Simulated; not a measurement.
# Th2S2O2, r2SCAN: a self-consistent calculation at fixed positions

Program: an electronic-structure code (development build), plane waves with its own PAW datasets. The cell is a known structure type with other elements put in, at an estimated volume. It was generated, and needn't be a real material.

## Input

Lengths are in Å, energies in eV and positions fractional. Keys for the starting density, mixing and convergence are left out.

```yaml
crystal:
  lattice:
    - [3.943409, 0.0, 0.0]
    - [0.0, 3.943409, 0.0]
    - [0.0, 0.0, 6.890169]
  atoms:
    - { symbol: Th, position: [0.25, 0.25, 0.18955] }
    - { symbol: Th, position: [0.75, 0.75, 0.81045] }
    - { symbol: S, position: [0.25, 0.25, 0.6367] }
    - { symbol: S, position: [0.75, 0.75, 0.3633] }
    - { symbol: O, position: [0.75, 0.25, 0.0] }
    - { symbol: O, position: [0.25, 0.75, 0.0] }
kpoints:
  mp_grid: { grid: [5, 5, 3], shift: [0.5, 0.5, 0.0] }
magnetization:
  spin_polarized: false
scf:
  occupations: { method: fermi_dirac }
  lower_state_search: "off"
hamiltonian:
  pseudopotentials: { kind: paw }
  xc: r2scan
basis:
  ecutwfc: 500
```

## Result

- Free energy: -29452.7238 eV per cell, -4908.7873 eV per atom (its zero depends on the PAW datasets)
- Energy extrapolated to zero smearing: -29452.7238 eV per cell
- Valence electrons: 48
- k-points at the start of the run: 12
- Spin: not polarised

Electrons near each atom are the smooth valence density's integral over a sphere (radii in Å: Th 1.40, S 1.32, O 0.95). The spheres may overlap, only waves up to 11 Å⁻¹ are summed, and the values aren't ionic charges.

| Atom | Electrons |
|---|---|
| Th 1 | 8.53 |
| Th 2 | 8.53 |
| S 3 | 5.43 |
| S 4 | 5.43 |
| O 5 | 5.83 |
| O 6 | 5.83 |

Long-wave Fourier components of the smooth valence density, as its integral over the cell times exp(-iG·r), in electrons:

| h k l | d, Å | Re | Im |
|---|---|---|---|
| 0 0 1 | 6.890 | 11.5 | 0.00 |
| 0 0 2 | 3.445 | 1.68 | 0.00 |
| 0 1 1 | 3.422 | -3.95 | 0.00 |
| 0 1 -1 | 3.422 | 3.95 | 0.00 |
| 1 0 1 | 3.422 | -3.95 | 0.00 |
| 1 0 -1 | 3.422 | 3.95 | 0.00 |
| 1 1 0 | 2.788 | -2.58 | 0.00 |
| 1 -1 0 | 2.788 | 2.58 | 0.00 |
| 0 1 2 | 2.594 | -7.76 | 0.00 |
| 0 1 -2 | 2.594 | 7.76 | 0.00 |
| 1 0 2 | 2.594 | -7.76 | 0.00 |
| 1 0 -2 | 2.594 | 7.76 | 0.00 |
| 1 1 1 | 2.585 | 8.71 | 0.00 |
| 1 1 -1 | 2.585 | 8.71 | 0.00 |

This state isn't known to be the ground state.
